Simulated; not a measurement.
# Nd2V2P2, r2SCAN: a self-consistent calculation at fixed positions

Program: an electronic-structure code (development build), plane waves with its own PAW datasets. The cell is a known structure type with other elements put in, at an estimated volume. It was generated, and needn't be a real material.

## Input

Lengths are in Å, energies in eV and positions fractional. Keys for the starting density, mixing and convergence are left out.

```yaml
crystal:
  lattice:
    - [2.07655949, 3.59670294, 0.0]
    - [-2.07655949, 3.59670294, 0.0]
    - [0.0, 0.0, 7.55677986]
  atoms:
    - { symbol: Nd, position: [0.0, 0.0, 0.5], spin: 3.0 }
    - { symbol: Nd, position: [0.0, 0.0, 0.0], spin: 3.0 }
    - { symbol: V, position: [0.6667, 0.6666, 0.75], spin: 2.0 }
    - { symbol: V, position: [0.3334, 0.3333, 0.25], spin: 2.0 }
    - { symbol: P, position: [0.3333, 0.3334, 0.75] }
    - { symbol: P, position: [0.6666, 0.6667, 0.25] }
kpoints:
  mp_grid: { grid: [5, 5, 3], shift: [0.0, 0.0, 0.0] }
magnetization:
  spin_polarized: true
scf:
  occupations: { method: gaussian, width: 0.0585 }
hamiltonian:
  pseudopotentials: { kind: paw }
  xc: r2scan
basis:
  ecutwfc: 500
```

## Result

- Free energy: -22047.4148 eV per cell, -3674.5691 eV per atom (its zero depends on the PAW datasets)
- Energy extrapolated to zero smearing: -22047.4133 eV per cell
- Valence electrons: 64
- k-points at the start of the run: 38 (the crystal's symmetry wasn't imposed)
- Spin: collinear
- Total spin moment of the cell: about 13.9 μB

Electrons near each atom are the smooth valence density's integral over a sphere (radii in Å: Nd 1.40, V 1.40, P 1.39). The spheres may overlap, only waves up to 11 Å⁻¹ are summed, and the values aren't ionic charges. The spin moments are the program's own, from other spheres that don't overlap.

| Atom | Electrons | Spin moment, μB |
|---|---|---|
| Nd 1 | 11.70 | 3.50 |
| Nd 2 | 11.70 | 3.50 |
| V 3 | 12.40 | 2.31 |
| V 4 | 12.40 | 2.31 |
| P 5 | 4.89 | -0.09 |
| P 6 | 4.89 | -0.09 |

Long-wave Fourier components of the smooth valence density, as its integral over the cell times exp(-iG·r), in electrons:

| h k l | d, Å | Re | Im |
|---|---|---|---|
| 0 0 2 | 3.778 | -7.96 | 0.00 |
| 0 1 0 | 3.597 | 4.16 | 0.00 |
| 1 0 0 | 3.597 | 4.17 | 0.00 |
| 1 1 0 | 3.597 | 4.17 | 0.00 |
| 0 1 1 | 3.248 | -11.6 | -0.01 |
| 0 1 -1 | 3.248 | 11.6 | 0.01 |
| 1 0 1 | 3.248 | -11.6 | 0.01 |
| 1 0 -1 | 3.248 | 11.6 | -0.01 |
| 1 1 1 | 3.248 | 11.6 | 0.00 |
| 1 1 -1 | 3.248 | -11.6 | 0.00 |
| 0 1 2 | 2.605 | 19.5 | 0.00 |
| 0 1 -2 | 2.605 | 19.5 | 0.00 |
| 1 0 2 | 2.605 | 19.5 | 0.00 |
| 1 0 -2 | 2.605 | 19.5 | 0.00 |

This state isn't known to be the ground state. An open f shell has many self-consistent states, and a run often ends in a higher one.
